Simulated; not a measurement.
# Sn4Pt4Gd4, PBE: a self-consistent calculation at fixed positions

Program: an electronic-structure code (development build), plane waves with its own PAW datasets. The cell is a known structure type with other elements put in, then strained and with its atoms displaced. It was generated, and needn't be a real material.

## Input

Lengths are in Å, energies in eV and positions fractional. Keys for the starting density, mixing and convergence are left out.

```yaml
crystal:
  lattice:
    - [7.403493, 0.023104, 0.033437]
    - [0.014677, 4.715874, 0.00135]
    - [0.03653, 0.002321, 8.117479]
  atoms:
    - { symbol: Sn, position: [0.297577, 0.247966, 0.405763] }
    - { symbol: Sn, position: [0.193522, 0.734685, 0.911528] }
    - { symbol: Sn, position: [0.778505, 0.233289, 0.087623] }
    - { symbol: Sn, position: [0.687838, 0.767686, 0.595765] }
    - { symbol: Pt, position: [0.184323, 0.247789, 0.084217] }
    - { symbol: Pt, position: [0.31569, 0.73293, 0.567055] }
    - { symbol: Pt, position: [0.690027, 0.252782, 0.384215] }
    - { symbol: Pt, position: [0.788405, 0.737894, 0.91172] }
    - { symbol: Gd, position: [0.013877, 0.239551, 0.691659] }
    - { symbol: Gd, position: [0.500062, 0.751773, 0.199875] }
    - { symbol: Gd, position: [0.49379, 0.248089, 0.77283] }
    - { symbol: Gd, position: [0.992333, 0.79737, 0.301225] }
kpoints:
  mp_grid: { grid: [3, 4, 3], shift: [0.0, 0.5, 0.0] }
magnetization:
  spin_polarized: false
scf:
  occupations: { method: fermi_dirac }
  lower_state_search: "off"
hamiltonian:
  pseudopotentials: { kind: paw }
  xc: pbe
basis:
  ecutwfc: 420
```

## Result

- Free energy: -111501.0467 eV per cell, -9291.7539 eV per atom (its zero depends on the PAW datasets)
- Energy extrapolated to zero smearing: -111499.3068 eV per cell
- Valence electrons: 200
- k-points at the start of the run: 18
- Spin: not polarised

Electrons near each atom are the smooth valence density's integral over a sphere (radii in Å: Sn 1.40, Pt 1.40, Gd 1.40). The spheres may overlap, only waves up to 11 Å⁻¹ are summed, and the values aren't ionic charges.

| Atom | Electrons |
|---|---|
| Sn 1 | 12.43 |
| Sn 2 | 12.33 |
| Sn 3 | 12.45 |
| Sn 4 | 12.39 |
| Pt 5 | 16.94 |
| Pt 6 | 17.00 |
| Pt 7 | 17.01 |
| Pt 8 | 16.94 |
| Gd 9 | 15.79 |
| Gd 10 | 15.82 |
| Gd 11 | 15.83 |
| Gd 12 | 15.80 |

Long-wave Fourier components of the smooth valence density, as the integral over the cell of the density times exp(-iG·r), in electrons:

| h k l | d, Å | Re | Im |
|---|---|---|---|
| 0 0 1 | 8.117 | -2.13 | -3.38 |
| 1 0 0 | 7.403 | -4.10 | 0.08 |
| 1 0 1 | 5.495 | 15.5 | 3.40 |
| 1 0 -1 | 5.446 | 11.0 | 4.03 |
| 0 1 0 | 4.716 | 4.09 | -0.73 |
| 0 1 1 | 4.079 | -3.10 | -3.85 |
| 0 1 -1 | 4.077 | -0.13 | 5.00 |
| 0 0 2 | 4.059 | -3.20 | -1.22 |
| 1 1 0 | 3.989 | 1.75 | 0.60 |
| 1 -1 0 | 3.966 | 6.65 | 5.16 |
| 2 0 0 | 3.702 | -20.3 | -7.12 |
| 1 1 1 | 3.587 | -11.0 | -8.93 |
| 1 0 2 | 3.572 | -7.10 | -3.20 |
| 1 1 -1 | 3.572 | -11.2 | 6.56 |

This state isn't known to be the ground state. Spin polarisation was switched off, and a magnetic state may lie much lower.
